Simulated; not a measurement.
# Ge4Zr2, PBE: a self-consistent calculation at fixed positions

Program: an electronic-structure code (development build), plane waves with its own PAW datasets. The cell is disordered. It was generated, and needn't be a real material.

## Input

Lengths are in Å, energies in eV and positions fractional. Keys for the starting density, mixing and convergence are left out.

```yaml
crystal:
  lattice:
    - [4.771703, 0.294105, 0.499504]
    - [-0.212037, 4.407725, -0.474932]
    - [0.025637, 0.000522, 5.285228]
  atoms:
    - { symbol: Ge, position: [0.396791, 0.397133, 0.854018] }
    - { symbol: Ge, position: [0.922848, 0.771608, 0.075251] }
    - { symbol: Zr, position: [0.283827, 0.814409, 0.43441] }
    - { symbol: Zr, position: [0.729285, 0.300413, 0.340193] }
    - { symbol: Ge, position: [0.750858, 0.80649, 0.675957] }
    - { symbol: Ge, position: [0.906247, 0.298269, 0.819549] }
kpoints:
  mp_grid: { grid: [4, 4, 4], shift: [0.0, 0.5, 0.0] }
magnetization:
  spin_polarized: false
scf:
  occupations: { method: fermi_dirac }
  lower_state_search: "off"
hamiltonian:
  pseudopotentials: { kind: paw }
  xc: pbe
basis:
  ecutwfc: 420
```

## Result

- Free energy: -25545.8606 eV per cell, -4257.6434 eV per atom (its zero depends on the PAW datasets)
- Energy extrapolated to zero smearing: -25545.7951 eV per cell
- Valence electrons: 80
- k-points at the start of the run: 32
- Spin: not polarised

Electrons near each atom are the smooth valence density's integral over a sphere (radii in Å: Ge 1.40, Zr 1.40). The spheres may overlap, only waves up to 11 Å⁻¹ are summed, and the values aren't ionic charges.

| Atom | Electrons |
|---|---|
| Ge 1 | 13.06 |
| Ge 2 | 13.32 |
| Zr 3 | 10.07 |
| Zr 4 | 10.24 |
| Ge 5 | 13.48 |
| Ge 6 | 13.49 |

Long-wave Fourier components of the smooth valence density, as its integral over the cell times exp(-iG·r), in electrons:

| h k l | d, Å | Re | Im |
|---|---|---|---|
| 0 0 1 | 5.223 | 4.43 | 14.4 |
| 1 0 0 | 4.778 | 7.93 | 16.9 |
| 0 1 0 | 4.412 | -6.40 | 4.01 |
| 1 0 1 | 3.735 | 4.67 | -0.80 |
| 0 1 -1 | 3.566 | -15.2 | 0.56 |
| 1 0 -1 | 3.347 | 12.7 | 2.25 |
| 1 1 0 | 3.264 | 4.28 | 8.15 |
| 1 -1 0 | 3.219 | 5.53 | -2.40 |
| 0 1 1 | 3.204 | -0.85 | -11.1 |
| 1 -1 1 | 2.949 | -2.98 | 9.45 |
| 1 1 -1 | 2.775 | -3.07 | 19.4 |
| 1 1 1 | 2.762 | -3.07 | 3.12 |
| 0 0 2 | 2.612 | -6.69 | 9.10 |
| 1 -1 -1 | 2.571 | 23.1 | -14.7 |

This state isn't known to be the ground state.
